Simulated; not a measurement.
# WCuO2, r2SCAN50: a self-consistent calculation at fixed positions

Program: an electronic-structure code (development build), plane waves with its own PAW datasets. The cell is a known structure type with other elements put in, at an estimated volume. It was generated, and needn't be a real material.

## Input

Lengths are in Å, energies in eV and positions fractional. Keys for the starting density, mixing and convergence are left out.

```yaml
crystal:
  lattice:
    - [3.6950005, 0.0, 0.0]
    - [0.0, 3.6950005, 0.0]
    - [0.0, 0.0, 3.04455864]
  atoms:
    - { symbol: W, position: [0.5, 0.5, 0.5], spin: 1.0 }
    - { symbol: Cu, position: [0.0, 0.0, 0.0], spin: 1.0 }
    - { symbol: O, position: [0.0, 0.5, 0.0] }
    - { symbol: O, position: [0.5, 0.0, 0.0] }
kpoints:
  mp_grid: { grid: [5, 5, 6], shift: [0, 0, 0] }
magnetization:
  spin_polarized: true
scf:
  occupations: { method: fermi_dirac, width: 0.0522 }
hamiltonian:
  pseudopotentials: { kind: paw }
  xc: r2scan50
basis:
  ecutwfc: 500
```

## Result

- Free energy: -18146.6140 eV per cell, -4536.6535 eV per atom (its zero depends on the PAW datasets)
- Energy extrapolated to zero smearing: -18146.6140 eV per cell
- Valence electrons: 45
- k-points at the start of the run: 24
- Spin: collinear
- Total spin moment of the cell: about 1.0 μB

Electrons near each atom are the smooth valence density's integral over a sphere (radii in Å: W 1.40, Cu 1.40, O 0.95). The spheres may overlap, only waves up to 11 Å⁻¹ are summed, and the values aren't ionic charges. The spin moments are the program's own, from other spheres that don't overlap.

| Atom | Electrons | Spin moment, μB |
|---|---|---|
| W 1 | 12.15 | -0.02 |
| Cu 2 | 19.92 | 0.85 |
| O 3 | 5.86 | 0.09 |
| O 4 | 5.86 | 0.09 |

Long-wave Fourier components of the smooth valence density, as its integral over the cell times exp(-iG·r), in electrons:

| h k l | d, Å | Re | Im |
|---|---|---|---|
| 0 1 0 | 3.695 | 6.73 | 0.00 |
| 1 0 0 | 3.695 | 6.72 | 0.00 |
| 0 0 1 | 3.045 | 16.0 | 0.00 |
| 1 1 0 | 2.613 | 11.6 | 0.00 |
| 1 -1 0 | 2.613 | 11.6 | 0.00 |
| 0 1 1 | 2.350 | 18.0 | 0.00 |
| 0 1 -1 | 2.350 | 18.0 | 0.00 |
| 1 0 1 | 2.350 | 18.0 | 0.00 |
| 1 0 -1 | 2.350 | 18.0 | 0.00 |
| 1 1 1 | 1.983 | 1.40 | 0.00 |
| 1 1 -1 | 1.983 | 1.40 | 0.00 |
| 1 -1 1 | 1.983 | 1.40 | 0.00 |
| 1 -1 -1 | 1.983 | 1.40 | 0.00 |
| 0 2 0 | 1.847 | 19.4 | 0.00 |

This state isn't known to be the ground state.
